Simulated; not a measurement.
# Ag2O4Fe2, r2SCAN: a self-consistent calculation at fixed positions

Program: an electronic-structure code (development build), plane waves with its own PAW datasets. The cell matches entry 4331398 of the Crystallography Open Database, at 1.026 times its volume per atom.

## Input

Lengths are in Å, energies in eV and positions fractional. Keys for the starting density, mixing and convergence are left out.

```yaml
crystal:
  lattice:
    - [1.53272011, -0.88492383, 12.50075442]
    - [-1.53272011, 0.88491374, 6.25037721]
    - [1.53272011, 2.65475131, 0.0]
  atoms:
    - { symbol: Ag, position: [0.0, 0.0, 0.0] }
    - { symbol: Ag, position: [0.5, 0.0, 0.5] }
    - { symbol: O, position: [0.1112, 0.1112, 0.0] }
    - { symbol: O, position: [0.6112, 0.1112, 0.5] }
    - { symbol: O, position: [0.3888, 0.8888, 0.5] }
    - { symbol: O, position: [0.8888, 0.8888, 0.0] }
    - { symbol: Fe, position: [0.0, 0.5, 0.5] }
    - { symbol: Fe, position: [0.5, 0.5, 0.0] }
kpoints:
  mp_grid: { grid: [4, 7, 6], shift: [0.5, 0.0, 0.5] }
magnetization:
  spin_polarized: true
scf:
  occupations: { method: fermi_dirac }
hamiltonian:
  pseudopotentials: { kind: paw }
  xc: r2scan
basis:
  ecutwfc: 500
```

## Result

- Free energy: -26452.4703 eV per cell, -3306.5588 eV per atom (its zero depends on the PAW datasets)
- Energy extrapolated to zero smearing: -26452.4683 eV per cell
- Valence electrons: 94
- k-points at the start of the run: 84 (the crystal's symmetry wasn't imposed)
- Spin: collinear
- Total spin moment of the cell: about 0.0 μB

Electrons near each atom are the smooth valence density's integral over a sphere (radii in Å: Ag 1.40, O 0.95, Fe 1.40). The spheres may overlap, only waves up to 11 Å⁻¹ are summed, and the values aren't ionic charges. The spin moments are the program's own, from other spheres that don't overlap.

| Atom | Electrons | Spin moment, μB |
|---|---|---|
| Ag 1 | 18.10 | 0.00 |
| Ag 2 | 18.10 | 0.00 |
| O 3 | 5.72 | -0.10 |
| O 4 | 5.72 | 0.10 |
| O 5 | 5.72 | 0.10 |
| O 6 | 5.72 | -0.10 |
| Fe 7 | 15.60 | -3.92 |
| Fe 8 | 15.60 | 3.92 |

Long-wave Fourier components of the smooth valence density, as its integral over the cell times exp(-iG·r), in electrons:

| h k l | d, Å | Re | Im |
|---|---|---|---|
| 2 1 0 | 6.250 | -6.03 | 0.00 |
| 4 2 0 | 3.125 | 39.7 | 0.00 |
| 1 0 -1 | 2.628 | 14.5 | 0.00 |
| 0 1 0 | 2.628 | 14.5 | 0.00 |
| 1 0 1 | 2.628 | 14.5 | 0.00 |
| 1 1 1 | 2.554 | 45.1 | 0.00 |
| 2 0 0 | 2.554 | 45.1 | 0.00 |
| 1 1 -1 | 2.554 | 45.1 | 0.00 |
| 3 1 -1 | 2.310 | 25.4 | 0.00 |
| 2 2 0 | 2.310 | 25.4 | 0.00 |
| 3 1 1 | 2.310 | 25.4 | 0.00 |
| 3 2 1 | 2.167 | -11.9 | 0.00 |
| 4 1 0 | 2.167 | -11.9 | 0.00 |
| 3 2 -1 | 2.167 | -11.9 | 0.00 |

This state isn't known to be the ground state.
